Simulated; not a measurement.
# Lu2Sr2Cu2S6, a composed functional: a self-consistent calculation at fixed positions

Program: an electronic-structure code (development build), plane waves with its own PAW datasets. The cell matches entry 2021612 of the Crystallography Open Database, at 1.025 times its volume per atom.

## Input

Lengths are in Å, energies in eV and positions fractional. Keys for the starting density, mixing and convergence are left out.

```yaml
crystal:
  lattice:
    - [1.97159345, 6.52842308, 0.0]
    - [1.97159345, -6.52842308, 0.0]
    - [0.0, 0.0, -10.10296459]
  atoms:
    - { symbol: Lu, position: [0.0, 0.0, 0.0] }
    - { symbol: Lu, position: [0.0, 0.0, 0.5] }
    - { symbol: Sr, position: [0.74784, 0.25216, 0.75] }
    - { symbol: Sr, position: [0.25216, 0.74784, 0.25] }
    - { symbol: Cu, position: [0.47066, 0.52934, 0.75] }
    - { symbol: Cu, position: [0.52934, 0.47066, 0.25] }
    - { symbol: S, position: [0.36458, 0.63542, 0.9363] }
    - { symbol: S, position: [0.63542, 0.36458, 0.4363] }
    - { symbol: S, position: [0.63542, 0.36458, 0.0637] }
    - { symbol: S, position: [0.36458, 0.63542, 0.5637] }
    - { symbol: S, position: [0.0758, 0.9242, 0.75] }
    - { symbol: S, position: [0.9242, 0.0758, 0.25] }
kpoints:
  mp_grid: { grid: [5, 5, 2], shift: [0.5, 0.5, 0.0] }
magnetization:
  spin_polarized: false
scf:
  occupations: { method: cold, width: 0.0309 }
  lower_state_search: "off"
hamiltonian:
  pseudopotentials: { kind: paw }
  xc: { exchange: { slater: 0.88, rpbe: 0.12 }, correlation: lyp }
basis:
  ecutwfc: 420
```

## Result

- Free energy: -53970.9071 eV per cell, -4497.5756 eV per atom (its zero depends on the PAW datasets)
- Energy extrapolated to zero smearing: -53970.9071 eV per cell
- Valence electrons: 144
- k-points at the start of the run: 18
- Spin: not polarised

Electrons near each atom are the smooth valence density's integral over a sphere (radii in Å: Lu 1.40, Sr 1.40, Cu 1.40, S 1.32). The spheres may overlap, only waves up to 11 Å⁻¹ are summed, and the values aren't ionic charges.

| Atom | Electrons |
|---|---|
| Lu 1 | 22.90 |
| Lu 2 | 22.90 |
| Sr 3 | 7.98 |
| Sr 4 | 7.98 |
| Cu 5 | 18.72 |
| Cu 6 | 18.72 |
| S 7 | 5.34 |
| S 8 | 5.34 |
| S 9 | 5.34 |
| S 10 | 5.34 |
| S 11 | 5.43 |
| S 12 | 5.43 |

Long-wave Fourier components of the smooth valence density, as its integral over the cell times exp(-iG·r), in electrons:

| h k l | d, Å | Re | Im |
|---|---|---|---|
| 1 -1 0 | 6.528 | 65.4 | 0.00 |
| 1 -1 1 | 5.483 | -11.7 | 0.00 |
| 1 -1 -1 | 5.483 | 11.7 | 0.00 |
| 0 0 2 | 5.051 | -2.22 | 0.00 |
| 1 -1 2 | 3.995 | 15.6 | 0.00 |
| 1 -1 -2 | 3.995 | 15.6 | 0.00 |
| 0 1 0 | 3.775 | 3.88 | 0.00 |
| 1 0 0 | 3.775 | 3.88 | 0.00 |
| 0 1 1 | 3.536 | -1.85 | 0.00 |
| 0 1 -1 | 3.536 | 1.85 | 0.00 |
| 1 0 1 | 3.536 | 1.85 | 0.00 |
| 1 0 -1 | 3.536 | -1.85 | 0.00 |
| 2 -2 0 | 3.264 | 54.6 | 0.00 |
| 2 -2 1 | 3.106 | -13.9 | 0.00 |

This state isn't known to be the ground state.
